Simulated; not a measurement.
# Sr4Mo4O16, r2SCAN: a self-consistent calculation at fixed positions

Program: an electronic-structure code (development build), plane waves with its own PAW datasets. The cell is disordered. It was generated, and needn't be a real material.

## Input

Lengths are in Å, energies in eV and positions fractional. Keys for the starting density, mixing and convergence are left out.

```yaml
crystal:
  lattice:
    - [7.199097, 0.106329, -0.059002]
    - [0.36886, 6.376441, 0.48065]
    - [-1.656156, -0.563939, 7.825451]
  atoms:
    - { symbol: Sr, position: [0.572697, 0.918314, 0.323072] }
    - { symbol: Sr, position: [0.993342, 0.699812, 0.605267] }
    - { symbol: Sr, position: [0.583926, 0.638259, 0.762792] }
    - { symbol: Sr, position: [0.202183, 0.537468, 0.265393] }
    - { symbol: Mo, position: [0.144016, 0.21911, 0.548799] }
    - { symbol: Mo, position: [0.683905, 0.251595, 0.030647] }
    - { symbol: Mo, position: [0.262813, 0.32236, 0.914696] }
    - { symbol: Mo, position: [0.256919, 0.849064, 0.975544] }
    - { symbol: O, position: [0.929276, 0.425187, 0.931988] }
    - { symbol: O, position: [0.301023, 0.840265, 0.487402] }
    - { symbol: O, position: [0.856889, 0.369076, 0.373707] }
    - { symbol: O, position: [0.611198, 0.238762, 0.672816] }
    - { symbol: O, position: [0.5021, 0.065041, 0.796539] }
    - { symbol: O, position: [0.697877, 0.877356, 0.034026] }
    - { symbol: O, position: [0.034853, 0.079044, 0.783271] }
    - { symbol: O, position: [0.238385, 0.133478, 0.16827] }
    - { symbol: O, position: [0.846974, 0.344294, 0.710934] }
    - { symbol: O, position: [0.912301, 0.119649, 0.276713] }
    - { symbol: O, position: [0.296038, 0.922898, 0.700817] }
    - { symbol: O, position: [0.827887, 0.620218, 0.264781] }
    - { symbol: O, position: [0.460169, 0.272992, 0.460143] }
    - { symbol: O, position: [0.747668, 0.986656, 0.697715] }
    - { symbol: O, position: [0.873444, 0.655339, 0.052294] }
    - { symbol: O, position: [0.005191, 0.003158, 0.099926] }
kpoints:
  mp_grid: { grid: [3, 3, 3], shift: [0.5, 0.5, 0.0] }
magnetization:
  spin_polarized: false
scf:
  occupations: { method: fermi_dirac }
  lower_state_search: "off"
hamiltonian:
  pseudopotentials: { kind: paw }
  xc: r2scan
basis:
  ecutwfc: 500
```

## Result

- Free energy: -43140.6199 eV per cell, -1797.5258 eV per atom (its zero depends on the PAW datasets)
- Energy extrapolated to zero smearing: -43140.2974 eV per cell
- Valence electrons: 192
- k-points at the start of the run: 14
- Spin: not polarised

Electrons near each atom are the smooth valence density's integral over a sphere (radii in Å: Sr 1.40, Mo 1.40, O 0.95). The spheres may overlap, only waves up to 11 Å⁻¹ are summed, and the values aren't ionic charges.

| Atom | Electrons |
|---|---|
| Sr 1 | 8.00 |
| Sr 2 | 8.03 |
| Sr 3 | 8.04 |
| Sr 4 | 8.06 |
| Mo 5 | 12.02 |
| Mo 6 | 11.99 |
| Mo 7 | 12.13 |
| Mo 8 | 12.18 |
| O 9 | 5.43 |
| O 10 | 5.49 |
| O 11 | 5.39 |
| O 12 | 5.29 |
| O 13 | 5.39 |
| O 14 | 5.42 |
| O 15 | 5.42 |
| O 16 | 5.43 |
| O 17 | 5.38 |
| O 18 | 5.39 |
| O 19 | 5.50 |
| O 20 | 5.42 |
| O 21 | 5.42 |
| O 22 | 5.40 |
| O 23 | 5.36 |
| O 24 | 5.32 |

Long-wave Fourier components of the smooth valence density, as its integral over the cell times exp(-iG·r), in electrons:

| h k l | d, Å | Re | Im |
|---|---|---|---|
| 0 0 1 | 7.830 | 15.0 | 13.6 |
| 1 0 0 | 7.013 | 11.4 | -3.72 |
| 0 1 0 | 6.388 | 17.1 | -20.4 |
| 1 0 -1 | 5.893 | -4.66 | 12.9 |
| 0 1 1 | 4.967 | 8.63 | 7.49 |
| 0 1 -1 | 4.933 | -4.78 | -3.23 |
| 1 1 0 | 4.900 | -9.77 | -12.3 |
| 1 0 1 | 4.741 | 4.02 | -3.53 |
| 1 -1 0 | 4.563 | -11.8 | -7.01 |
| 1 1 -1 | 4.455 | -1.58 | -0.80 |
| 1 -1 -1 | 4.218 | -4.50 | -3.22 |
| 0 0 2 | 3.915 | 2.71 | -3.69 |
| 1 1 1 | 3.907 | 9.32 | 6.78 |
| 1 0 -2 | 3.783 | -5.77 | -4.57 |

This state isn't known to be the ground state.
